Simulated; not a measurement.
# PbGeS4Li2Se, BLYP: a self-consistent calculation at fixed positions

Program: an electronic-structure code (development build), plane waves with its own PAW datasets. The cell is a crystal's, with a point defect. It was generated, and needn't be a real material.

## Input

Lengths are in Å, energies in eV and positions fractional. Keys for the starting density, mixing and convergence are left out.

```yaml
crystal:
  lattice:
    - [-3.450277, 3.469295, 4.313911]
    - [3.322776, -3.142239, 3.931864]
    - [3.465065, 3.157027, -4.039026]
  atoms:
    - { symbol: Pb, position: [0.999243, 0.004845, 0.00855] }
    - { symbol: Ge, position: [0.495398, 0.489976, 0.980112] }
    - { symbol: S, position: [0.4607, 0.466085, 0.599975] }
    - { symbol: S, position: [0.528547, 0.14207, 0.004192] }
    - { symbol: S, position: [0.846903, 0.83514, 0.378316] }
    - { symbol: S, position: [0.151173, 0.546989, 0.010377] }
    - { symbol: Li, position: [0.758106, 0.255382, 0.499969] }
    - { symbol: Li, position: [0.257712, 0.770158, 0.502054] }
    - { symbol: Se, position: [0.629232, 0.873634, 0.056104] }
kpoints:
  mp_grid: { grid: [4, 4, 4], shift: [0.0, 0.5, 0.5] }
magnetization:
  spin_polarized: false
scf:
  occupations: { method: fermi_dirac }
  lower_state_search: "off"
hamiltonian:
  pseudopotentials: { kind: paw }
  xc: blyp
basis:
  ecutwfc: 420
```

## Result

- Free energy: -25752.5015 eV per cell, -2861.3891 eV per atom (its zero depends on the PAW datasets)
- Energy extrapolated to zero smearing: -25752.4754 eV per cell
- Valence electrons: 74
- k-points at the start of the run: 32
- Spin: not polarised

Electrons near each atom are the smooth valence density's integral over a sphere (radii in Å: Pb 1.40, Ge 1.40, S 1.32, Li 1.40, Se 1.40). The spheres may overlap, only waves up to 11 Å⁻¹ are summed, and the values aren't ionic charges.

| Atom | Electrons |
|---|---|
| Pb 1 | 11.93 |
| Ge 2 | 13.74 |
| S 3 | 5.45 |
| S 4 | 6.00 |
| S 5 | 5.79 |
| S 6 | 5.30 |
| Li 7 | 2.73 |
| Li 8 | 2.71 |
| Se 9 | 16.49 |

Long-wave Fourier components of the smooth valence density, as its integral over the cell times exp(-iG·r), in electrons:

| h k l | d, Å | Re | Im |
|---|---|---|---|
| 1 0 0 | 5.369 | -14.3 | 9.36 |
| 1 0 -1 | 5.316 | -16.5 | 7.66 |
| 0 1 0 | 5.154 | 4.92 | 9.41 |
| 0 1 -1 | 4.959 | 1.46 | 13.2 |
| 0 0 1 | 4.750 | 32.2 | -4.53 |
| 1 -1 0 | 4.720 | 20.1 | 12.9 |
| 1 1 -1 | 4.111 | -2.18 | -3.89 |
| 1 -1 -1 | 3.393 | 8.93 | 10.3 |
| 1 -1 1 | 3.305 | 16.6 | 11.4 |
| 2 0 -1 | 3.230 | 24.7 | -20.8 |
| 1 1 0 | 3.166 | 9.38 | 9.70 |
| 1 1 -2 | 3.054 | 11.8 | 0.49 |
| 0 2 -1 | 2.984 | 16.5 | 0.58 |
| 2 -1 -1 | 2.888 | -6.02 | -1.91 |

This state isn't known to be the ground state.
